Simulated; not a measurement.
# K4S6Ge2, r2SCAN: a self-consistent calculation at fixed positions

Program: an electronic-structure code (development build), plane waves with its own PAW datasets. The cell is a known structure type with other elements put in, at an estimated volume, with no exact symmetry. It was generated, and needn't be a real material.

## Input

Lengths are in Å, energies in eV and positions fractional. Keys for the starting density, mixing and convergence are left out.

```yaml
crystal:
  lattice:
    - [-0.09519193, 6.59514348, 0.01105928]
    - [6.84866317, -3.39022175, -0.03092435]
    - [-1.2914037, 3.30215495, -8.05698427]
  atoms:
    - { symbol: K, position: [0.805341, 0.437273, 0.82038] }
    - { symbol: K, position: [0.201341, 0.569252, 0.17215] }
    - { symbol: S, position: [0.107701, 0.80925, 0.59366] }
    - { symbol: S, position: [0.893352, 0.183607, 0.403101] }
    - { symbol: Ge, position: [0.109682, 0.050826, 0.814745] }
    - { symbol: Ge, position: [0.882318, 0.948324, 0.184225] }
    - { symbol: S, position: [0.288283, 0.999016, 0.994354] }
    - { symbol: S, position: [0.715015, 0.001077, 0.995779] }
    - { symbol: K, position: [0.584553, 0.804859, 0.637944] }
    - { symbol: K, position: [0.410313, 0.198268, 0.373182] }
    - { symbol: S, position: [0.294567, 0.372501, 0.775892] }
    - { symbol: S, position: [0.695508, 0.62369, 0.224785] }
kpoints:
  mp_grid: { grid: [3, 3, 3], shift: [0.0, 0.0, 0.5] }
magnetization:
  spin_polarized: false
scf:
  occupations: { method: fermi_dirac }
  lower_state_search: "off"
hamiltonian:
  pseudopotentials: { kind: paw }
  xc: r2scan
basis:
  ecutwfc: 500
```

## Result

- Free energy: -20222.7675 eV per cell, -1685.2306 eV per atom (its zero depends on the PAW datasets)
- Energy extrapolated to zero smearing: -20222.7673 eV per cell
- Valence electrons: 100
- k-points at the start of the run: 14
- Spin: not polarised

Electrons near each atom are the smooth valence density's integral over a sphere (radii in Å: K 1.40, S 1.32, Ge 1.40). The spheres may overlap, only waves up to 11 Å⁻¹ are summed, and the values aren't ionic charges.

| Atom | Electrons |
|---|---|
| K 1 | 7.80 |
| K 2 | 7.80 |
| S 3 | 5.28 |
| S 4 | 5.30 |
| Ge 5 | 12.99 |
| Ge 6 | 12.96 |
| S 7 | 5.24 |
| S 8 | 5.26 |
| K 9 | 7.81 |
| K 10 | 7.81 |
| S 11 | 5.29 |
| S 12 | 5.27 |

Long-wave Fourier components of the smooth valence density, as its integral over the cell times exp(-iG·r), in electrons:

| h k l | d, Å | Re | Im |
|---|---|---|---|
| 0 0 1 | 8.067 | 10.3 | 0.83 |
| 0 1 0 | 6.723 | 21.9 | 0.32 |
| 1 -1 1 | 5.733 | 12.5 | 0.46 |
| 1 0 0 | 5.627 | 13.1 | 0.05 |
| 0 1 -1 | 5.590 | 1.46 | 0.25 |
| 1 -1 0 | 5.500 | 19.5 | 0.82 |
| 1 0 1 | 5.388 | 18.1 | 0.72 |
| 0 1 1 | 4.824 | 8.68 | 0.71 |
| 1 -1 2 | 4.133 | -0.90 | -0.36 |
| 1 0 -1 | 4.101 | 0.25 | -0.16 |
| 0 0 2 | 4.034 | -20.2 | 0.21 |
| 1 -1 -1 | 3.880 | -4.11 | 0.98 |
| 1 0 2 | 3.834 | -4.61 | -0.70 |
| 1 -2 1 | 3.762 | 2.66 | -0.06 |

This state isn't known to be the ground state.
